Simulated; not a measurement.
# Sb4Zr4Pd4, PBE: a self-consistent calculation at fixed positions

Program: an electronic-structure code (development build), plane waves with its own PAW datasets. The cell matches entry 1526315 of the Crystallography Open Database, at 1.030 times its volume per atom.

## Input

Lengths are in Å, energies in eV and positions fractional. Keys for the starting density, mixing and convergence are left out.

```yaml
crystal:
  lattice:
    - [6.882558, 0.0, 0.0]
    - [0.0, 4.332153, 0.0]
    - [0.0, 0.0, 7.949183]
  atoms:
    - { symbol: Sb, position: [0.2584, 0.25, 0.109] }
    - { symbol: Sb, position: [0.2416, 0.75, 0.609] }
    - { symbol: Sb, position: [0.7584, 0.25, 0.391] }
    - { symbol: Sb, position: [0.7416, 0.75, 0.891] }
    - { symbol: Zr, position: [0.5201, 0.25, 0.6983] }
    - { symbol: Zr, position: [0.9799, 0.75, 0.1983] }
    - { symbol: Zr, position: [0.0201, 0.25, 0.8017] }
    - { symbol: Zr, position: [0.4799, 0.75, 0.3017] }
    - { symbol: Pd, position: [0.6549, 0.25, 0.068] }
    - { symbol: Pd, position: [0.8451, 0.75, 0.568] }
    - { symbol: Pd, position: [0.1549, 0.25, 0.432] }
    - { symbol: Pd, position: [0.3451, 0.75, 0.932] }
kpoints:
  mp_grid: { grid: [3, 4, 3], shift: [0.0, 0.0, 0.5] }
magnetization:
  spin_polarized: false
scf:
  occupations: { method: fermi_dirac }
  lower_state_search: "off"
hamiltonian:
  pseudopotentials: { kind: paw }
  xc: pbe
basis:
  ecutwfc: 420
```

## Result

- Free energy: -70573.6553 eV per cell, -5881.1379 eV per atom (its zero depends on the PAW datasets)
- Energy extrapolated to zero smearing: -70573.5557 eV per cell
- Valence electrons: 180
- k-points at the start of the run: 12
- Spin: not polarised

Electrons near each atom are the smooth valence density's integral over a sphere (radii in Å: Sb 1.40, Zr 1.40, Pd 1.40). The spheres may overlap, only waves up to 11 Å⁻¹ are summed, and the values aren't ionic charges.

| Atom | Electrons |
|---|---|
| Sb 1 | 13.40 |
| Sb 2 | 13.40 |
| Sb 3 | 13.40 |
| Sb 4 | 13.40 |
| Zr 5 | 9.95 |
| Zr 6 | 9.95 |
| Zr 7 | 9.95 |
| Zr 8 | 9.95 |
| Pd 9 | 17.46 |
| Pd 10 | 17.46 |
| Pd 11 | 17.46 |
| Pd 12 | 17.46 |

Long-wave Fourier components of the smooth valence density, as its integral over the cell times exp(-iG·r), in electrons:

| h k l | d, Å | Re | Im |
|---|---|---|---|
| 1 0 1 | 5.203 | -21.9 | 0.00 |
| 1 0 -1 | 5.203 | -21.9 | 0.00 |
| 0 0 2 | 3.975 | 20.6 | 0.00 |
| 0 1 1 | 3.804 | -20.9 | 0.00 |
| 0 1 -1 | 3.804 | 20.9 | 0.00 |
| 1 0 2 | 3.442 | -4.39 | 0.00 |
| 1 0 -2 | 3.442 | 4.39 | 0.00 |
| 2 0 0 | 3.441 | -31.9 | 0.00 |
| 1 1 1 | 3.329 | 7.01 | 0.00 |
| 1 1 -1 | 3.329 | 7.01 | 0.00 |
| 1 -1 1 | 3.329 | -7.01 | 0.00 |
| 1 -1 -1 | 3.329 | -7.01 | 0.00 |
| 2 0 1 | 3.158 | -10.4 | 0.00 |
| 2 0 -1 | 3.158 | 10.4 | 0.00 |

This state isn't known to be the ground state.
